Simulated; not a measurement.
# In2Te4Ag2, a composed functional: a self-consistent calculation at fixed positions

Program: an electronic-structure code (development build), plane waves with its own PAW datasets. The cell is a known structure type with other elements put in, at an estimated volume, with no exact symmetry. It was generated, and needn't be a real material.

## Input

Lengths are in Å, energies in eV and positions fractional. Keys for the starting density, mixing and convergence are left out.

```yaml
crystal:
  lattice:
    - [-1.296e-05, 6.34020926, -0.00029212]
    - [6.34063198, -1.296e-05, 0.00013659]
    - [3.17017541, 3.17038378, -6.19292541]
  atoms:
    - { symbol: In, position: [0.539452, 0.542181, 0.948396] }
    - { symbol: In, position: [0.307772, 0.772555, 0.439905] }
    - { symbol: Te, position: [0.382147, 0.418514, 0.723646] }
    - { symbol: Te, position: [0.600212, 0.092237, 0.272266] }
    - { symbol: Te, position: [0.882798, 0.899256, 0.721441] }
    - { symbol: Te, position: [0.127283, 0.587805, 0.225373] }
    - { symbol: Ag, position: [0.006202, 0.0067, 0.984627] }
    - { symbol: Ag, position: [0.751419, 0.228259, 0.503754] }
kpoints:
  mp_grid: { grid: [3, 3, 3], shift: [0.0, 0.0, 0.5] }
magnetization:
  spin_polarized: false
scf:
  occupations: { method: methfessel_paxton, width: 0.0667 }
  lower_state_search: "off"
hamiltonian:
  pseudopotentials: { kind: paw }
  xc: { exchange: r2scan, correlation: pbesol }
basis:
  ecutwfc: 500
```

## Result

- Free energy: -54484.1863 eV per cell, -6810.5233 eV per atom (its zero depends on the PAW datasets)
- Energy extrapolated to zero smearing: -54484.1863 eV per cell
- Valence electrons: 128
- k-points at the start of the run: 14
- Spin: not polarised

Electrons near each atom are the smooth valence density's integral over a sphere (radii in Å: In 1.40, Te 1.40, Ag 1.40). The spheres may overlap, only waves up to 11 Å⁻¹ are summed, and the values aren't ionic charges.

| Atom | Electrons |
|---|---|
| In 1 | 11.54 |
| In 2 | 11.77 |
| Te 3 | 14.29 |
| Te 4 | 14.45 |
| Te 5 | 14.34 |
| Te 6 | 14.21 |
| Ag 7 | 18.02 |
| Ag 8 | 18.23 |

Long-wave Fourier components of the smooth valence density, as its integral over the cell times exp(-iG·r), in electrons:

| h k l | d, Å | Re | Im |
|---|---|---|---|
| 0 0 1 | 6.193 | -4.41 | 1.39 |
| 0 1 0 | 5.644 | 9.11 | -2.76 |
| 1 0 1 | 5.644 | 6.50 | -7.05 |
| 0 1 1 | 5.644 | 1.61 | 7.52 |
| 1 0 0 | 5.644 | 1.20 | 6.88 |
| 1 -1 0 | 4.483 | 0.43 | 12.3 |
| 1 1 1 | 4.483 | -0.97 | 7.38 |
| 1 -1 1 | 3.632 | 40.8 | 45.4 |
| 1 1 2 | 3.632 | 53.6 | -36.0 |
| 1 1 0 | 3.631 | 42.8 | 34.2 |
| 1 -1 -1 | 3.631 | 40.3 | -53.2 |
| 1 0 2 | 3.460 | 7.42 | 1.54 |
| 0 1 -1 | 3.460 | -0.87 | 11.2 |
| 0 1 2 | 3.460 | 6.94 | -3.47 |

This state isn't known to be the ground state.
